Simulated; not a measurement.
# Ni2O2, PBE with spin-orbit coupling: a self-consistent calculation at fixed positions

Program: an electronic-structure code (development build), plane waves with its own PAW datasets. The cell is a crystal's, with a point defect. It was generated, and needn't be a real material.

## Input

Lengths are in Å, energies in eV and positions fractional. Keys for the starting density, mixing and convergence are left out.

```yaml
crystal:
  lattice:
    - [-1.985556, 4.135682, 2.026161]
    - [1.965729, 0.035549, 1.935235]
    - [2.049083, 2.123507, -0.047805]
  atoms:
    - { symbol: Ni, position: [0.001965, 0.004502, 0.97422], spin: 2, spin_axis: [0.69429, 0.71951, -0.0162] }
    - { symbol: O, position: [0.497948, 0.503329, 0.032933] }
    - { symbol: O, position: [0.248675, 0.792882, 0.503413] }
    - { symbol: Ni, position: [0.737402, 0.193707, 0.545475], spin: 2, spin_axis: [0.69429, 0.71951, -0.0162] }
kpoints:
  mp_grid: { grid: [4, 7, 7], shift: [0.0, 0.5, 0.5] }
magnetization:
  noncollinear: true
  spin_orbit: true
scf:
  occupations: { method: fermi_dirac, width: 0.0835 }
hamiltonian:
  pseudopotentials: { kind: paw_fr }
  xc: pbe
basis:
  ecutwfc: 420
```

## Result

- Free energy: -12807.4843 eV per cell, -3201.8711 eV per atom (its zero depends on the PAW datasets)
- Energy extrapolated to zero smearing: -12807.4355 eV per cell
- Valence electrons: 48
- k-points at the start of the run: 196
- Spin: spinor wavefunctions, with every site's spin moment under 0.01 μB

Electrons near each atom are the smooth valence density's integral over a sphere (radii in Å: Ni 1.38, O 0.95). The spheres may overlap, only waves up to 11 Å⁻¹ are summed, and the values aren't ionic charges.

| Atom | Electrons |
|---|---|
| Ni 1 | 18.71 |
| O 2 | 5.52 |
| O 3 | 5.50 |
| Ni 4 | 18.77 |

Long-wave Fourier components of the smooth valence density, as its integral over the cell times exp(-iG·r), in electrons:

| h k l | d, Å | Re | Im |
|---|---|---|---|
| 1 0 0 | 4.694 | 9.38 | 10.3 |
| 1 0 1 | 2.531 | 5.99 | -5.72 |
| 0 1 1 | 2.420 | 6.48 | 10.9 |
| 0 0 1 | 2.404 | 0.25 | 4.61 |
| 0 1 0 | 2.365 | 13.3 | -7.88 |
| 2 0 0 | 2.347 | 0.14 | -1.95 |
| 1 1 1 | 2.327 | 0.09 | -0.01 |
| 1 -1 0 | 2.275 | 0.57 | 2.57 |
| 2 0 1 | 2.086 | 27.5 | -0.47 |
| 1 -1 -1 | 2.010 | 26.6 | 0.16 |
| 1 1 0 | 1.980 | 25.6 | 3.16 |
| 1 0 -1 | 1.887 | 10.6 | -8.87 |
| 2 1 1 | 1.859 | 10.0 | -5.35 |
| 2 -1 0 | 1.830 | 4.46 | -7.08 |

This state isn't known to be the ground state.
